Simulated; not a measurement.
# P2Li2As2, PBE with spin-orbit coupling: a self-consistent calculation at fixed positions

Program: an electronic-structure code (development build), plane waves with its own PAW datasets. The cell is a known structure type with other elements put in, at an estimated volume. It was generated, and needn't be a real material.

## Input

Lengths are in Å, energies in eV and positions fractional. Keys for the starting density, mixing and convergence are left out.

```yaml
crystal:
  lattice:
    - [3.983156, 0.0, 0.0]
    - [0.0, 3.983156, 0.0]
    - [0.0, 0.0, 6.499743]
  atoms:
    - { symbol: P, position: [0.0, 0.0, 0.0] }
    - { symbol: P, position: [0.5, 0.5, 0.0] }
    - { symbol: Li, position: [0.5, 0.0, 0.76] }
    - { symbol: Li, position: [0.0, 0.5, 0.24] }
    - { symbol: As, position: [0.5, 0.0, 0.24] }
    - { symbol: As, position: [0.0, 0.5, 0.76] }
kpoints:
  mp_grid: { grid: [5, 5, 3], shift: [0.5, 0.5, 0.0] }
magnetization:
  noncollinear: true
  spin_orbit: true
scf:
  occupations: { method: gaussian, width: 0.0148 }
hamiltonian:
  pseudopotentials: { kind: paw_fr }
  xc: pbe
basis:
  ecutwfc: 420
```

## Result

- Free energy: -11631.0765 eV per cell, -1938.5127 eV per atom (its zero depends on the PAW datasets)
- Energy extrapolated to zero smearing: -11631.0760 eV per cell
- Valence electrons: 46
- k-points at the start of the run: 12
- Spin: spinor wavefunctions, with every site's spin moment under 0.01 μB

Electrons near each atom are the smooth valence density's integral over a sphere (radii in Å: P 1.39, Li 1.40, As 1.40). The spheres may overlap, only waves up to 11 Å⁻¹ are summed, and the values aren't ionic charges.

| Atom | Electrons |
|---|---|
| P 1 | 4.69 |
| P 2 | 4.69 |
| Li 3 | 2.95 |
| Li 4 | 2.95 |
| As 5 | 14.05 |
| As 6 | 14.05 |

Long-wave Fourier components of the smooth valence density, as its integral over the cell times exp(-iG·r), in electrons:

| h k l | d, Å | Re | Im |
|---|---|---|---|
| 0 0 1 | 6.500 | 10.1 | 0.00 |
| 0 1 1 | 3.396 | 0.00 | -17.6 |
| 0 1 -1 | 3.396 | 0.00 | 17.6 |
| 1 0 1 | 3.396 | 0.00 | 17.6 |
| 1 0 -1 | 3.396 | 0.00 | -17.6 |
| 0 0 2 | 3.250 | -20.6 | 0.00 |
| 1 1 0 | 2.817 | -19.6 | 0.00 |
| 1 -1 0 | 2.817 | -19.6 | 0.00 |
| 1 1 1 | 2.584 | 0.94 | 0.00 |
| 1 1 -1 | 2.584 | 0.94 | 0.00 |
| 1 -1 1 | 2.584 | 0.94 | 0.00 |
| 1 -1 -1 | 2.584 | 0.94 | 0.00 |
| 0 1 2 | 2.518 | 0.00 | -1.69 |
| 0 1 -2 | 2.518 | 0.00 | 1.69 |

This state isn't known to be the ground state.
